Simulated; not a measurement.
# Sb4Fe2, r2SCAN: a self-consistent calculation at fixed positions

Program: an electronic-structure code (development build), plane waves with its own PAW datasets. The cell is strained, with displaced atoms. It was generated, and needn't be a real material.

## Input

Lengths are in Å, energies in eV and positions fractional. Keys for the starting density, mixing and convergence are left out.

```yaml
crystal:
  lattice:
    - [5.838797, 0.041673, 0.098905]
    - [0.046683, 6.645237, 0.199273]
    - [0.054251, 0.097574, 3.244951]
  atoms:
    - { symbol: Sb, position: [0.186974, 0.638388, 0.009757] }
    - { symbol: Sb, position: [0.807949, 0.3555, 0.001456] }
    - { symbol: Sb, position: [0.697596, 0.856476, 0.5094] }
    - { symbol: Sb, position: [0.316436, 0.144574, 0.499284] }
    - { symbol: Fe, position: [0.996762, 0.998158, 0.014782] }
    - { symbol: Fe, position: [0.502173, 0.501465, 0.508448] }
kpoints:
  mp_grid: { grid: [3, 3, 6], shift: [0.5, 0.5, 0.5] }
magnetization:
  spin_polarized: false
scf:
  occupations: { method: fermi_dirac }
  lower_state_search: "off"
hamiltonian:
  pseudopotentials: { kind: paw }
  xc: r2scan
basis:
  ecutwfc: 500
```

## Result

- Free energy: -34967.2190 eV per cell, -5827.8698 eV per atom (its zero depends on the PAW datasets)
- Energy extrapolated to zero smearing: -34967.1815 eV per cell
- Valence electrons: 92
- k-points at the start of the run: 27
- Spin: not polarised

Electrons near each atom are the smooth valence density's integral over a sphere (radii in Å: Sb 1.40, Fe 1.40). The spheres may overlap, only waves up to 11 Å⁻¹ are summed, and the values aren't ionic charges.

| Atom | Electrons |
|---|---|
| Sb 1 | 13.16 |
| Sb 2 | 13.17 |
| Sb 3 | 13.18 |
| Sb 4 | 13.14 |
| Fe 5 | 15.85 |
| Fe 6 | 15.85 |

Long-wave Fourier components of the smooth valence density, as its integral over the cell times exp(-iG·r), in electrons:

| h k l | d, Å | Re | Im |
|---|---|---|---|
| 0 1 0 | 6.636 | -0.33 | -0.06 |
| 1 0 0 | 5.836 | 0.16 | 1.06 |
| 1 1 0 | 4.410 | 16.5 | 1.54 |
| 1 -1 0 | 4.355 | 16.9 | -0.33 |
| 0 2 0 | 3.318 | 15.8 | -0.05 |
| 0 0 1 | 3.239 | -0.04 | -0.63 |
| 0 1 1 | 2.982 | 0.80 | -1.13 |
| 2 0 0 | 2.918 | -2.66 | 0.89 |
| 1 2 0 | 2.900 | -30.9 | 0.65 |
| 1 0 1 | 2.873 | 34.2 | -2.10 |
| 1 -2 0 | 2.869 | 31.0 | -1.02 |
| 0 1 -1 | 2.845 | 1.15 | 0.83 |
| 1 0 -1 | 2.793 | 35.2 | 1.93 |
| 1 1 1 | 2.695 | 23.5 | -0.97 |

This state isn't known to be the ground state.
